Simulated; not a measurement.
# Al18N17, PBEsol: a self-consistent calculation at fixed positions

Program: an electronic-structure code (development build), plane waves with its own PAW datasets. The cell is a crystal's, with a point defect. It was generated, and needn't be a real material.

## Input

Lengths are in Å, energies in eV and positions fractional. Keys for the starting density, mixing and convergence are left out.

```yaml
crystal:
  lattice:
    - [9.38146574, 0.0, 0.0]
    - [-4.69073287, 8.12458766, 0.0]
    - [0.0, 0.0, 5.05035573]
  atoms:
    - { symbol: Al, position: [0.111111111, 0.888888889, 0.0] }
    - { symbol: Al, position: [0.111111111, 0.222222222, 0.0] }
    - { symbol: Al, position: [0.118712994, 0.559356497, 0.004139225], spin: 0.25 }
    - { symbol: Al, position: [0.444444444, 0.888888889, 0.0] }
    - { symbol: Al, position: [0.444444444, 0.222222222, 0.0] }
    - { symbol: Al, position: [0.444444444, 0.555555556, 0.0] }
    - { symbol: Al, position: [0.777777778, 0.888888889, 0.0] }
    - { symbol: Al, position: [0.773976836, 0.214620339, 0.004139225], spin: 0.25 }
    - { symbol: Al, position: [0.773976836, 0.559356497, 0.004139225], spin: 0.25 }
    - { symbol: Al, position: [0.222222222, 0.777777778, 0.5] }
    - { symbol: Al, position: [0.222222222, 0.111111111, 0.5] }
    - { symbol: Al, position: [0.222222222, 0.444444444, 0.5] }
    - { symbol: Al, position: [0.555555556, 0.777777778, 0.5] }
    - { symbol: Al, position: [0.555555556, 0.111111111, 0.5] }
    - { symbol: Al, position: [0.555555556, 0.444444444, 0.5] }
    - { symbol: Al, position: [0.888888889, 0.777777778, 0.5] }
    - { symbol: Al, position: [0.888888889, 0.111111111, 0.5] }
    - { symbol: Al, position: [0.888888889, 0.444444444, 0.48708922], spin: 0.25 }
    - { symbol: "N", position: [0.111111111, 0.888888889, 0.379] }
    - { symbol: "N", position: [0.111111111, 0.222222222, 0.379] }
    - { symbol: "N", position: [0.111111111, 0.555555556, 0.379] }
    - { symbol: "N", position: [0.444444444, 0.888888889, 0.379] }
    - { symbol: "N", position: [0.444444444, 0.222222222, 0.379] }
    - { symbol: "N", position: [0.444444444, 0.555555556, 0.379] }
    - { symbol: "N", position: [0.777777778, 0.888888889, 0.379] }
    - { symbol: "N", position: [0.777777778, 0.222222222, 0.379] }
    - { symbol: "N", position: [0.777777778, 0.555555556, 0.379] }
    - { symbol: "N", position: [0.222222222, 0.777777778, 0.879] }
    - { symbol: "N", position: [0.222222222, 0.111111111, 0.879] }
    - { symbol: "N", position: [0.222222222, 0.444444444, 0.879] }
    - { symbol: "N", position: [0.555555556, 0.777777778, 0.879] }
    - { symbol: "N", position: [0.555555556, 0.111111111, 0.879] }
    - { symbol: "N", position: [0.555555556, 0.444444444, 0.879] }
    - { symbol: "N", position: [0.888888889, 0.777777778, 0.879] }
    - { symbol: "N", position: [0.888888889, 0.111111111, 0.879] }
kpoints:
  mp_grid: { grid: [3, 3, 4], shift: [0.0, 0.0, 0.5] }
magnetization:
  spin_polarized: true
scf:
  occupations: { method: fermi_dirac }
hamiltonian:
  pseudopotentials: { kind: paw }
  xc: pbesol
basis:
  ecutwfc: 420
```

## Result

- Free energy: -15922.5041 eV per cell, -454.9287 eV per atom (its zero depends on the PAW datasets)
- Energy extrapolated to zero smearing: -15922.4001 eV per cell
- Valence electrons: 139
- k-points at the start of the run: 8
- Spin: collinear, with every site's spin moment under 0.01 μB

Electrons near each atom are the smooth valence density's integral over a sphere (radii in Å: Al 1.40, N 1.02). The spheres may overlap, only waves up to 11 Å⁻¹ are summed, and the values aren't ionic charges.

| Atom | Electrons |
|---|---|
| Al 1 | 3.33 |
| Al 2 | 3.33 |
| Al 3 | 3.03 |
| Al 4 | 3.34 |
| Al 5 | 3.33 |
| Al 6 | 3.34 |
| Al 7 | 3.34 |
| Al 8 | 3.03 |
| Al 9 | 3.03 |
| Al 10 | 3.33 |
| Al 11 | 3.33 |
| Al 12 | 3.33 |
| Al 13 | 3.33 |
| Al 14 | 3.33 |
| Al 15 | 3.33 |
| Al 16 | 3.33 |
| Al 17 | 3.33 |
| Al 18 | 3.04 |
| N 19 | 5.13 |
| N 20 | 5.13 |
| N 21 | 5.13 |
| N 22 | 5.12 |
| N 23 | 5.13 |
| N 24 | 5.12 |
| N 25 | 5.12 |
| N 26 | 5.13 |
| N 27 | 5.13 |
| N 28 | 5.13 |
| N 29 | 5.13 |
| N 30 | 5.13 |
| N 31 | 5.12 |
| N 32 | 5.13 |
| N 33 | 5.13 |
| N 34 | 5.13 |
| N 35 | 5.13 |

Long-wave Fourier components of the smooth valence density, as its integral over the cell times exp(-iG·r), in electrons:

| h k l | d, Å | Re | Im |
|---|---|---|---|
| 0 1 0 | 8.125 | 4.62 | 1.75 |
| 1 0 0 | 8.125 | -3.82 | -3.12 |
| 1 -1 0 | 8.125 | 4.62 | 1.75 |
| 0 0 1 | 5.050 | -3.20 | -3.30 |
| 1 1 0 | 4.691 | 2.23 | 3.87 |
| 1 -2 0 | 4.691 | -4.47 | 0.00 |
| 2 -1 0 | 4.691 | 2.23 | 3.87 |
| 0 1 1 | 4.289 | 1.88 | 3.96 |
| 0 1 -1 | 4.289 | 3.96 | -1.76 |
| 1 0 1 | 4.289 | -0.45 | -4.31 |
| 1 0 -1 | 4.289 | -4.37 | 0.35 |
| 1 -1 1 | 4.289 | 1.88 | 3.96 |
| 1 -1 -1 | 4.289 | 3.96 | -1.76 |
| 0 2 0 | 4.062 | -3.20 | -2.78 |

This state isn't known to be the ground state.
